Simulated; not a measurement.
# Li4Y4O8, PBE: a self-consistent calculation at fixed positions

Program: an electronic-structure code (development build), plane waves with its own PAW datasets. The cell is strained, with displaced atoms. It was generated, and needn't be a real material.

## Input

Lengths are in Å, energies in eV and positions fractional. Keys for the starting density, mixing and convergence are left out.

```yaml
crystal:
  lattice:
    - [6.241564, 0.180201, 0.079488]
    - [0.182115, 6.217639, 0.030038]
    - [-2.980434, -0.06166, 5.346175]
  atoms:
    - { symbol: Li, position: [0.251906, 0.626826, 0.053464] }
    - { symbol: Li, position: [0.746062, 0.135225, 0.498928] }
    - { symbol: Li, position: [0.791773, 0.356149, 0.996507] }
    - { symbol: Li, position: [0.259277, 0.878955, 0.52063] }
    - { symbol: "Y", position: [0.245226, 0.125495, 0.002366] }
    - { symbol: "Y", position: [0.762073, 0.634866, 0.473228] }
    - { symbol: "Y", position: [0.761198, 0.883138, 0.009917] }
    - { symbol: "Y", position: [0.260229, 0.389001, 0.511002] }
    - { symbol: O, position: [0.016725, 0.151307, 0.163523] }
    - { symbol: O, position: [0.008854, 0.659225, 0.307334] }
    - { symbol: O, position: [0.009045, 0.843504, 0.827471] }
    - { symbol: O, position: [0.982579, 0.376333, 0.708977] }
    - { symbol: O, position: [0.475971, 0.102892, 0.756381] }
    - { symbol: O, position: [0.541815, 0.600828, 0.741109] }
    - { symbol: O, position: [0.551538, 0.89154, 0.248495] }
    - { symbol: O, position: [0.437546, 0.399452, 0.238744] }
kpoints:
  mp_grid: { grid: [4, 3, 4], shift: [0.5, 0.0, 0.5] }
magnetization:
  spin_polarized: false
scf:
  occupations: { method: fermi_dirac }
  lower_state_search: "off"
hamiltonian:
  pseudopotentials: { kind: paw }
  xc: pbe
basis:
  ecutwfc: 420
```

## Result

- Free energy: -20778.1085 eV per cell, -1298.6318 eV per atom (its zero depends on the PAW datasets)
- Energy extrapolated to zero smearing: -20778.1085 eV per cell
- Valence electrons: 104
- k-points at the start of the run: 24
- Spin: not polarised

Electrons near each atom are the smooth valence density's integral over a sphere (radii in Å: Li 1.40, Y 1.40, O 0.95). The spheres may overlap, only waves up to 11 Å⁻¹ are summed, and the values aren't ionic charges.

| Atom | Electrons |
|---|---|
| Li 1 | 3.46 |
| Li 2 | 2.79 |
| Li 3 | 3.36 |
| Li 4 | 2.92 |
| Y 5 | 9.20 |
| Y 6 | 9.21 |
| Y 7 | 9.15 |
| Y 8 | 9.08 |
| O 9 | 5.76 |
| O 10 | 5.75 |
| O 11 | 5.68 |
| O 12 | 5.68 |
| O 13 | 5.69 |
| O 14 | 5.65 |
| O 15 | 5.74 |
| O 16 | 5.69 |

Long-wave Fourier components of the smooth valence density, as the integral over the cell of the density times exp(-iG·r), in electrons:

| h k l | d, Å | Re | Im |
|---|---|---|---|
| 0 1 0 | 6.210 | -0.62 | 1.38 |
| 1 0 0 | 5.484 | 2.22 | -0.48 |
| 0 0 1 | 5.383 | 2.60 | -1.44 |
| 1 0 -1 | 5.305 | 3.67 | -0.42 |
| 1 1 0 | 4.228 | -17.2 | 2.67 |
| 1 1 -1 | 4.126 | -0.10 | -2.88 |
| 0 1 1 | 4.085 | 21.7 | -2.63 |
| 0 1 -1 | 4.050 | 17.3 | -2.11 |
| 1 -1 0 | 4.002 | 15.4 | 0.44 |
| 1 -1 -1 | 3.947 | 0.31 | 4.37 |
| 1 0 1 | 3.163 | 2.06 | -0.84 |
| 2 0 -1 | 3.115 | 2.52 | -3.69 |
| 0 2 0 | 3.105 | 0.00 | 0.28 |
| 1 0 -2 | 3.059 | 10.0 | -1.53 |

This state isn't known to be the ground state.
